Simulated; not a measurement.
# Cd2Br6Cs2, PBE: a self-consistent calculation at fixed positions

Program: an electronic-structure code (development build), plane waves with its own PAW datasets. The cell matches entry 1534491 of the Crystallography Open Database, at 1.029 times its volume per atom.

## Input

Lengths are in Å, energies in eV and positions fractional. Keys for the starting density, mixing and convergence are left out.

```yaml
crystal:
  lattice:
    - [6.89512882, 0.0, 0.0]
    - [-3.44756441, 5.97135318, 0.0]
    - [0.0, 0.0, 5.92597455]
  atoms:
    - { symbol: Cd, position: [0.0, 0.0, 0.0] }
    - { symbol: Cd, position: [0.0, 0.0, 0.5] }
    - { symbol: Br, position: [0.19, 0.81, 0.25] }
    - { symbol: Br, position: [0.38, 0.19, 0.75] }
    - { symbol: Br, position: [0.19, 0.38, 0.25] }
    - { symbol: Br, position: [0.81, 0.19, 0.75] }
    - { symbol: Br, position: [0.62, 0.81, 0.25] }
    - { symbol: Br, position: [0.81, 0.62, 0.75] }
    - { symbol: Cs, position: [0.6667, 0.3333, 0.25] }
    - { symbol: Cs, position: [0.3334, 0.6667, 0.75] }
kpoints:
  mp_grid: { grid: [3, 3, 3], shift: [0.0, 0.0, 0.5] }
magnetization:
  spin_polarized: false
scf:
  occupations: { method: cold, width: 0.1528 }
hamiltonian:
  pseudopotentials: { kind: paw }
  xc: pbe
basis:
  ecutwfc: 420
```

## Result

- Free energy: -44557.8662 eV per cell, -4455.7866 eV per atom (its zero depends on the PAW datasets)
- Energy extrapolated to zero smearing: -44557.8662 eV per cell
- Valence electrons: 100
- k-points at the start of the run: 8
- Spin: not polarised

Electrons near each atom are the smooth valence density's integral over a sphere (radii in Å: Cd 1.40, Br 1.40, Cs 1.40). The spheres may overlap, only waves up to 11 Å⁻¹ are summed, and the values aren't ionic charges.

| Atom | Electrons |
|---|---|
| Cd 1 | 18.77 |
| Cd 2 | 18.77 |
| Br 3 | 6.21 |
| Br 4 | 6.21 |
| Br 5 | 6.21 |
| Br 6 | 6.21 |
| Br 7 | 6.21 |
| Br 8 | 6.21 |
| Cs 9 | 6.75 |
| Cs 10 | 6.75 |

Long-wave Fourier components of the smooth valence density, as its integral over the cell times exp(-iG·r), in electrons:

| h k l | d, Å | Re | Im |
|---|---|---|---|
| 1 0 0 | 5.971 | 29.0 | 0.00 |
| 1 -1 0 | 5.971 | 29.0 | 0.00 |
| 0 1 0 | 5.971 | 29.0 | 0.00 |
| 1 0 1 | 4.206 | -1.89 | 0.00 |
| 1 0 -1 | 4.206 | 1.89 | 0.00 |
| 1 -1 1 | 4.206 | 1.89 | 0.00 |
| 1 -1 -1 | 4.206 | -1.89 | 0.00 |
| 0 1 1 | 4.206 | 1.89 | 0.00 |
| 0 1 -1 | 4.206 | -1.89 | 0.00 |
| 2 -1 0 | 3.448 | 30.8 | 0.00 |
| 1 1 0 | 3.448 | 30.8 | 0.00 |
| 1 -2 0 | 3.448 | 30.8 | 0.00 |
| 2 0 0 | 2.986 | 15.9 | 0.00 |
| 2 -2 0 | 2.986 | 15.9 | 0.00 |

This state isn't known to be the ground state.
